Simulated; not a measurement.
# Rh3BGd, a composed functional: a self-consistent calculation at fixed positions

Program: an electronic-structure code (development build), plane waves with its own PAW datasets. The cell is strained, with displaced atoms. It was generated, and needn't be a real material.

## Input

Lengths are in Å, energies in eV and positions fractional. Keys for the starting density, mixing and convergence are left out.

```yaml
crystal:
  lattice:
    - [3.925712, 0.026331, 0.010706]
    - [0.026331, 4.223294, 0.102685]
    - [0.010706, 0.102685, 4.237025]
  atoms:
    - { symbol: Rh, position: [0.016916, 0.544847, 0.516727], spin: 1.0 }
    - { symbol: Rh, position: [0.526331, 0.989156, 0.458454], spin: 1.0 }
    - { symbol: Rh, position: [0.515918, 0.546819, 0.023461], spin: 1.0 }
    - { symbol: B, position: [0.48049, 0.459635, 0.519717], spin: 0.0 }
    - { symbol: Gd, position: [0.038901, 0.994855, 0.983894], spin: 7.0 }
kpoints:
  mp_grid: { grid: [3, 3, 3], shift: [0, 0, 0] }
magnetization:
  spin_polarized: true
scf:
  occupations: { method: cold, width: 0.0183 }
hamiltonian:
  pseudopotentials: { kind: paw }
  xc:
    exchange: pbe
    correlation: pbe
    exx: { coeff: 0.291, omega: 0.131 }
basis:
  ecutwfc: 420
```

## Result

The hybrid ran on the mesh above. Its free energy and density were then corrected to a 5×4×4 mesh, by adding the change that a PBE run showed between the two meshes.

- Free energy: -28710.3630 eV per cell, -5742.0726 eV per atom (its zero depends on the PAW datasets)
- Valence electrons: 72
- k-points at the start of the run: 14
- Spin: collinear
- Total spin moment of the cell: about 6.6 μB

Electrons near each atom are the smooth valence density's integral over a sphere (radii in Å: Rh 1.40, B 1.15, Gd 1.40). The spheres may overlap, only waves up to 11 Å⁻¹ are summed, and the values aren't ionic charges. The spin moments are the program's own, from other spheres that don't overlap.

| Atom | Electrons | Spin moment, μB |
|---|---|---|
| Rh 1 | 16.81 | -0.06 |
| Rh 2 | 16.67 | -0.11 |
| Rh 3 | 16.62 | -0.11 |
| B 4 | 3.60 | 0.01 |
| Gd 5 | 15.91 | 7.01 |

Long-wave Fourier components of the smooth valence density, as its integral over the cell times exp(-iG·r), in electrons:

| h k l | d, Å | Re | Im |
|---|---|---|---|
| 0 0 1 | 4.233 | -1.80 | -2.44 |
| 0 1 0 | 4.219 | -1.01 | 8.44 |
| 1 0 0 | 3.925 | -2.27 | -1.30 |
| 0 1 1 | 3.064 | 1.72 | -1.34 |
| 0 1 -1 | 2.918 | 0.91 | 1.54 |
| 1 1 0 | 2.892 | 0.59 | -0.63 |
| 1 0 1 | 2.885 | 1.28 | 4.33 |
| 1 0 -1 | 2.872 | -0.67 | -7.80 |
| 1 -1 0 | 2.856 | 0.70 | -0.29 |
| 1 1 1 | 2.430 | 31.1 | -8.38 |
| 1 -1 -1 | 2.400 | 30.6 | -1.87 |
| 1 1 -1 | 2.348 | 30.8 | -10.2 |
| 1 -1 1 | 2.336 | 31.9 | -0.02 |
| 0 0 2 | 2.117 | 27.8 | 1.23 |

This state isn't known to be the ground state.
